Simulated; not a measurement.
# Eu3Ga4Ni4, PBE: a self-consistent calculation at fixed positions

Program: an electronic-structure code (development build), plane waves with its own PAW datasets. The cell is strained, with displaced atoms. It was generated, and needn't be a real material.

## Input

Lengths are in Å, energies in eV and positions fractional. Keys for the starting density, mixing and convergence are left out.

```yaml
crystal:
  lattice:
    - [-3.631802, 3.616875, 3.691303]
    - [3.622707, -3.622213, 3.687546]
    - [3.672761, 3.663171, -3.696641]
  atoms:
    - { symbol: Eu, position: [0.015108, 0.507439, 0.516214] }
    - { symbol: Eu, position: [0.540746, 0.015552, 0.526781] }
    - { symbol: Eu, position: [0.505519, 0.515456, 0.001788] }
    - { symbol: Ga, position: [0.547879, 0.5596, 0.556551] }
    - { symbol: Ga, position: [0.421011, 0.002457, 0.007908] }
    - { symbol: Ga, position: [0.987855, 0.986499, 0.410658] }
    - { symbol: Ga, position: [0.994767, 0.414073, 0.998883] }
    - { symbol: Ni, position: [0.227782, 0.23549, 0.240732] }
    - { symbol: Ni, position: [0.73516, 0.982579, 0.977559] }
    - { symbol: Ni, position: [0.018577, 0.017334, 0.765463] }
    - { symbol: Ni, position: [0.986357, 0.77526, 0.990144] }
kpoints:
  mp_grid: { grid: [4, 4, 4], shift: [0.5, 0.5, 0.5] }
magnetization:
  spin_polarized: false
scf:
  occupations: { method: fermi_dirac }
  lower_state_search: "off"
hamiltonian:
  pseudopotentials: { kind: paw }
  xc: pbe
basis:
  ecutwfc: 420
```

## Result

- Free energy: -64775.2641 eV per cell, -5888.6604 eV per atom (its zero depends on the PAW datasets)
- Energy extrapolated to zero smearing: -64774.0045 eV per cell
- Valence electrons: 175
- k-points at the start of the run: 32
- Spin: not polarised

Electrons near each atom are the smooth valence density's integral over a sphere (radii in Å: Eu 1.40, Ga 1.40, Ni 1.38). The spheres may overlap, only waves up to 11 Å⁻¹ are summed, and the values aren't ionic charges.

| Atom | Electrons |
|---|---|
| Eu 1 | 14.81 |
| Eu 2 | 14.82 |
| Eu 3 | 14.80 |
| Ga 4 | 12.49 |
| Ga 5 | 12.43 |
| Ga 6 | 12.38 |
| Ga 7 | 12.25 |
| Ni 8 | 18.09 |
| Ni 9 | 18.04 |
| Ni 10 | 17.96 |
| Ni 11 | 17.86 |

Long-wave Fourier components of the smooth valence density, as its integral over the cell times exp(-iG·r), in electrons:

| h k l | d, Å | Re | Im |
|---|---|---|---|
| 1 0 -1 | 5.194 | 22.2 | 1.04 |
| 0 1 -1 | 5.186 | 25.2 | 0.20 |
| 0 0 1 | 5.182 | 24.0 | 4.22 |
| 0 1 0 | 5.181 | 25.2 | -0.39 |
| 1 0 0 | 5.178 | 21.8 | 1.42 |
| 1 -1 0 | 5.124 | 26.1 | 5.49 |
| 1 1 -1 | 3.689 | -0.79 | -7.18 |
| 1 -1 -1 | 3.648 | 5.20 | 2.51 |
| 1 -1 1 | 3.640 | 2.59 | -6.33 |
| 1 1 -2 | 3.010 | -7.14 | 10.7 |
| 1 1 0 | 3.002 | -10.5 | 10.9 |
| 1 0 -2 | 2.997 | -9.71 | 9.50 |
| 2 0 -1 | 2.995 | -11.6 | -8.29 |
| 0 1 -2 | 2.994 | -8.63 | 10.1 |

This state isn't known to be the ground state.
